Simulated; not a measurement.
# SCH4, PBE: a self-consistent calculation at fixed positions

Program: an electronic-structure code (development build), plane waves with its own PAW datasets. The system is an isolated atom, molecule or cluster in a periodic box.

## Input

Lengths are in Å, energies in eV and positions fractional. Keys for the starting density, mixing and convergence are left out.

```yaml
crystal:
  lattice:
    - [12.310799, 0.0, 0.0]
    - [0.0, 12.036414, 0.0]
    - [0.0, 0.0, 13.526042]
  atoms:
    - { symbol: S, position: [0.421998879, 0.532315705, 0.455739036] }
    - { symbol: C, position: [0.49424121, 0.507775172, 0.560923416] }
    - { symbol: H, position: [0.495257556, 0.523544239, 0.384084523] }
    - { symbol: H, position: [0.482748515, 0.568381134, 0.615915477] }
    - { symbol: H, position: [0.578001121, 0.506655073, 0.540401347] }
    - { symbol: H, position: [0.475001929, 0.431618866, 0.595870784] }
kpoints:
  mp_grid: { grid: [1, 1, 1], shift: [0.0, 0.0, 0.0] }
magnetization:
  spin_polarized: false
scf:
  occupations: { method: fermi_dirac }
  lower_state_search: "off"
hamiltonian:
  pseudopotentials: { kind: paw }
  xc: pbe
basis:
  ecutwfc: 420
```

## Result

- Free energy: -1216.8694 eV per cell, -202.8116 eV per atom (its zero depends on the PAW datasets)
- Energy extrapolated to zero smearing: -1216.8694 eV per cell
- Valence electrons: 14
- k-points at the start of the run: 1
- Spin: not polarised

Electrons near each atom are the smooth valence density's integral over a sphere (radii in Å: S 1.32, C 1.06, H 0.66). The spheres may overlap, only waves up to 11 Å⁻¹ are summed, and the values aren't ionic charges.

| Atom | Electrons |
|---|---|
| S 1 | 5.84 |
| C 2 | 4.74 |
| H 3 | 0.78 |
| H 4 | 0.92 |
| H 5 | 0.90 |
| H 6 | 0.92 |

Long-wave Fourier components of the smooth valence density, as its integral over the cell times exp(-iG·r), in electrons:

| h k l | d, Å | Re | Im |
|---|---|---|---|
| 0 0 1 | 13.526 | -12.4 | 0.60 |
| 1 0 0 | 12.311 | -12.6 | -2.77 |
| 0 1 0 | 12.036 | -13.1 | 1.54 |
| 1 0 1 | 9.104 | 10.5 | 1.73 |
| 1 0 -1 | 9.104 | 11.9 | 3.29 |
| 0 1 1 | 8.992 | 11.9 | -1.95 |
| 0 1 -1 | 8.992 | 11.3 | -0.79 |
| 1 1 0 | 8.606 | 12.3 | 1.19 |
| 1 -1 0 | 8.606 | 11.3 | 3.87 |
| 1 1 1 | 7.261 | -10.5 | -0.51 |
| 1 1 -1 | 7.261 | -11.3 | -1.70 |
| 1 -1 1 | 7.261 | -9.11 | -2.59 |
| 1 -1 -1 | 7.261 | -10.9 | -4.36 |
| 0 0 2 | 6.763 | 8.36 | -0.98 |

This state isn't known to be the ground state.
